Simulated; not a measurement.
# Nd4InGe4Ni2, BLYP: a self-consistent calculation at fixed positions

Program: an electronic-structure code (development build), plane waves with its own PAW datasets. The cell is a known structure type with other elements put in, at an estimated volume. It was generated, and needn't be a real material.

## Input

Lengths are in Å, energies in eV and positions fractional. Keys for the starting density, mixing and convergence are left out.

```yaml
crystal:
  lattice:
    - [0.0, 4.3024239, 0.0]
    - [7.85505872, -2.15121245, 0.0]
    - [2.2795557, 0.0, -6.77357178]
  atoms:
    - { symbol: Nd, position: [0.40864, 0.81728, 0.38996] }
    - { symbol: Nd, position: [0.59136, 0.18272, 0.61004] }
    - { symbol: Nd, position: [0.34464, 0.68928, 0.93711] }
    - { symbol: Nd, position: [0.65536, 0.31072, 0.06289] }
    - { symbol: In, position: [0.0, 0.0, 0.0] }
    - { symbol: Ge, position: [0.20256, 0.40512, 0.7317] }
    - { symbol: Ge, position: [0.79744, 0.59488, 0.2683] }
    - { symbol: Ge, position: [0.06447, 0.12894, 0.338] }
    - { symbol: Ge, position: [0.93553, 0.87106, 0.662] }
    - { symbol: Ni, position: [0.21701, 0.43402, 0.3573] }
    - { symbol: Ni, position: [0.78299, 0.56598, 0.6427] }
kpoints:
  mp_grid: { grid: [4, 3, 3], shift: [0.5, 0.0, 0.0] }
magnetization:
  spin_polarized: false
scf:
  occupations: { method: fermi_dirac }
  lower_state_search: "off"
hamiltonian:
  pseudopotentials: { kind: paw }
  xc: blyp
basis:
  ecutwfc: 420
```

## Result

- Free energy: -63935.6306 eV per cell, -5812.3301 eV per atom (its zero depends on the PAW datasets)
- Energy extrapolated to zero smearing: -63934.5583 eV per cell
- Valence electrons: 161
- k-points at the start of the run: 18
- Spin: not polarised

Electrons near each atom are the smooth valence density's integral over a sphere (radii in Å: Nd 1.40, In 1.40, Ge 1.40, Ni 1.38). The spheres may overlap, only waves up to 11 Å⁻¹ are summed, and the values aren't ionic charges.

| Atom | Electrons |
|---|---|
| Nd 1 | 11.63 |
| Nd 2 | 11.63 |
| Nd 3 | 11.62 |
| Nd 4 | 11.62 |
| In 5 | 11.54 |
| Ge 6 | 13.16 |
| Ge 7 | 13.16 |
| Ge 8 | 13.23 |
| Ge 9 | 13.23 |
| Ni 10 | 17.74 |
| Ni 11 | 17.74 |

Long-wave Fourier components of the smooth valence density, as its integral over the cell times exp(-iG·r), in electrons:

| h k l | d, Å | Re | Im |
|---|---|---|---|
| 0 1 0 | 7.445 | -22.3 | 0.00 |
| 0 0 1 | 6.774 | -22.6 | 0.00 |
| 0 1 1 | 6.065 | 1.64 | 0.00 |
| 0 1 -1 | 4.365 | 16.1 | 0.00 |
| 1 -1 0 | 4.133 | 18.0 | 0.00 |
| 1 0 0 | 4.133 | 18.0 | 0.00 |
| 0 2 1 | 3.816 | -15.7 | 0.00 |
| 0 2 0 | 3.722 | 13.1 | 0.00 |
| 1 0 1 | 3.676 | -13.9 | 0.00 |
| 1 -1 -1 | 3.676 | -13.9 | 0.00 |
| 0 1 2 | 3.537 | 20.3 | 0.00 |
| 1 0 -1 | 3.397 | 5.62 | 0.00 |
| 1 -1 1 | 3.397 | 5.62 | 0.00 |
| 0 0 2 | 3.387 | -14.2 | 0.00 |

This state isn't known to be the ground state.
